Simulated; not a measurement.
# Fe2Se8Lu4, PBE: a self-consistent calculation at fixed positions

Program: an electronic-structure code (development build), plane waves with its own PAW datasets. The cell is a known structure type with other elements put in, then strained and with its atoms displaced. It was generated, and needn't be a real material.

## Input

Lengths are in Å, energies in eV and positions fractional. Keys for the starting density, mixing and convergence are left out.

```yaml
crystal:
  lattice:
    - [0.034005, 5.625676, 5.593935]
    - [5.751881, 0.020561, 5.607378]
    - [5.777738, 5.664977, -0.005296]
  atoms:
    - { symbol: Fe, position: [0.993196, 0.00236, 0.010221] }
    - { symbol: Fe, position: [0.26235, 0.288331, 0.225321] }
    - { symbol: Se, position: [0.422033, 0.364388, 0.319396] }
    - { symbol: Se, position: [0.392091, 0.868365, 0.866] }
    - { symbol: Se, position: [0.350624, 0.341032, 0.880826] }
    - { symbol: Se, position: [0.828079, 0.426366, 0.890484] }
    - { symbol: Se, position: [0.862246, 0.352688, 0.40905] }
    - { symbol: Se, position: [0.890444, 0.892158, 0.84516] }
    - { symbol: Se, position: [0.352974, 0.855293, 0.37717] }
    - { symbol: Se, position: [0.850646, 0.849035, 0.395733] }
    - { symbol: Lu, position: [0.623658, 0.606871, 0.638572] }
    - { symbol: Lu, position: [0.094732, 0.632721, 0.65793] }
    - { symbol: Lu, position: [0.647059, 0.613175, 0.141962] }
    - { symbol: Lu, position: [0.61939, 0.158185, 0.61746] }
kpoints:
  mp_grid: { grid: [3, 3, 3], shift: [0.5, 0.0, 0.5] }
magnetization:
  spin_polarized: false
scf:
  occupations: { method: fermi_dirac }
  lower_state_search: "off"
hamiltonian:
  pseudopotentials: { kind: paw }
  xc: pbe
basis:
  ecutwfc: 420
```

## Result

- Free energy: -111654.9011 eV per cell, -7975.3501 eV per atom (its zero depends on the PAW datasets)
- Energy extrapolated to zero smearing: -111654.5187 eV per cell
- Valence electrons: 260
- k-points at the start of the run: 14
- Spin: not polarised

Electrons near each atom are the smooth valence density's integral over a sphere (radii in Å: Fe 1.40, Se 1.40, Lu 1.40). The spheres may overlap, only waves up to 11 Å⁻¹ are summed, and the values aren't ionic charges.

| Atom | Electrons |
|---|---|
| Fe 1 | 15.14 |
| Fe 2 | 15.48 |
| Se 3 | 15.19 |
| Se 4 | 15.02 |
| Se 5 | 15.20 |
| Se 6 | 15.27 |
| Se 7 | 15.24 |
| Se 8 | 15.15 |
| Se 9 | 15.04 |
| Se 10 | 15.09 |
| Lu 11 | 22.90 |
| Lu 12 | 22.96 |
| Lu 13 | 22.94 |
| Lu 14 | 22.99 |

Long-wave Fourier components of the smooth valence density, as its integral over the cell times exp(-iG·r), in electrons:

| h k l | d, Å | Re | Im |
|---|---|---|---|
| 0 0 1 | 6.564 | -13.1 | 20.3 |
| 1 1 1 | 6.555 | -24.3 | -15.8 |
| 0 1 0 | 6.524 | -27.0 | 14.0 |
| 1 0 0 | 6.504 | -19.5 | 28.1 |
| 0 1 1 | 5.748 | -9.23 | 0.72 |
| 1 0 1 | 5.635 | -1.44 | -2.15 |
| 1 1 0 | 5.603 | 4.72 | 3.03 |
| 1 1 2 | 4.045 | 27.2 | -16.2 |
| 1 2 1 | 4.015 | 25.7 | 7.00 |
| 1 0 -1 | 4.009 | 24.2 | -19.1 |
| 1 -1 0 | 4.003 | 27.8 | -23.1 |
| 0 1 -1 | 3.980 | 24.6 | -4.67 |
| 2 1 1 | 3.967 | 21.8 | 6.91 |
| 1 2 2 | 3.462 | 17.7 | -27.3 |

This state isn't known to be the ground state.
